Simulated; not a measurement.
# Pd3LuPb, r2SCAN +U: a self-consistent calculation at fixed positions

Program: an electronic-structure code (development build), plane waves with its own PAW datasets. The cell is a known structure type with other elements put in, at an estimated volume. It was generated, and needn't be a real material.

## Input

Lengths are in Å, energies in eV and positions fractional. Keys for the starting density, mixing and convergence are left out.

```yaml
crystal:
  lattice:
    - [4.47705404, 0.0, 0.0]
    - [0.0, 4.47705404, 0.0]
    - [0.0, 0.0, 4.47705404]
  atoms:
    - { symbol: Pd, position: [0.0, 0.5, 0.5] }
    - { symbol: Pd, position: [0.5, 0.0, 0.5] }
    - { symbol: Pd, position: [0.5, 0.5, 0.0] }
    - { symbol: Lu, position: [0.0, 0.0, 0.0] }
    - { symbol: Pb, position: [0.5, 0.5, 0.5] }
kpoints:
  mp_grid: { grid: [4, 4, 4], shift: [0.5, 0.5, 0.5] }
magnetization:
  spin_polarized: false
scf:
  occupations: { method: fermi_dirac }
  lower_state_search: "off"
hamiltonian:
  pseudopotentials: { kind: paw }
  xc: r2scan
  hubbard:
    projectors: all-electron-ortho-atomic
    sites: [{ species: Pd, l: d, u_eff: 1.47 }]
basis:
  ecutwfc: 500
```

## Result

- Free energy: -47615.2678 eV per cell, -9523.0536 eV per atom (its zero depends on the PAW datasets)
- Energy extrapolated to zero smearing: -47615.2197 eV per cell
- Valence electrons: 93
- k-points at the start of the run: 4
- Spin: not polarised

Electrons near each atom are the smooth valence density's integral over a sphere (radii in Å: Pd 1.40, Lu 1.40, Pb 1.40). The spheres may overlap, only waves up to 11 Å⁻¹ are summed, and the values aren't ionic charges.

| Atom | Electrons |
|---|---|
| Pd 1 | 17.98 |
| Pd 2 | 17.98 |
| Pd 3 | 17.98 |
| Lu 4 | 22.59 |
| Pb 5 | 13.73 |

Eigenvalues of the Hubbard occupation matrices (for one spin):

- Pd 1 4d: 0.92 0.96 0.96 0.96 0.97
- Pd 2 4d: 0.92 0.96 0.96 0.96 0.97
- Pd 3 4d: 0.92 0.96 0.96 0.96 0.97

Long-wave Fourier components of the smooth valence density, as its integral over the cell times exp(-iG·r), in electrons:

| h k l | d, Å | Re | Im |
|---|---|---|---|
| 0 0 1 | 4.477 | -4.50 | 0.00 |
| 0 1 0 | 4.477 | -4.50 | 0.00 |
| 1 0 0 | 4.477 | -4.50 | 0.00 |
| 0 1 1 | 3.166 | 13.3 | 0.00 |
| 0 1 -1 | 3.166 | 13.3 | 0.00 |
| 1 0 1 | 3.166 | 13.3 | 0.00 |
| 1 0 -1 | 3.166 | 13.3 | 0.00 |
| 1 1 0 | 3.166 | 13.3 | 0.00 |
| 1 -1 0 | 3.166 | 13.3 | 0.00 |
| 1 1 1 | 2.585 | 40.0 | 0.00 |
| 1 1 -1 | 2.585 | 40.0 | 0.00 |
| 1 -1 1 | 2.585 | 40.0 | 0.00 |
| 1 -1 -1 | 2.585 | 40.0 | 0.00 |
| 0 0 2 | 2.239 | 45.1 | 0.00 |

This state isn't known to be the ground state.
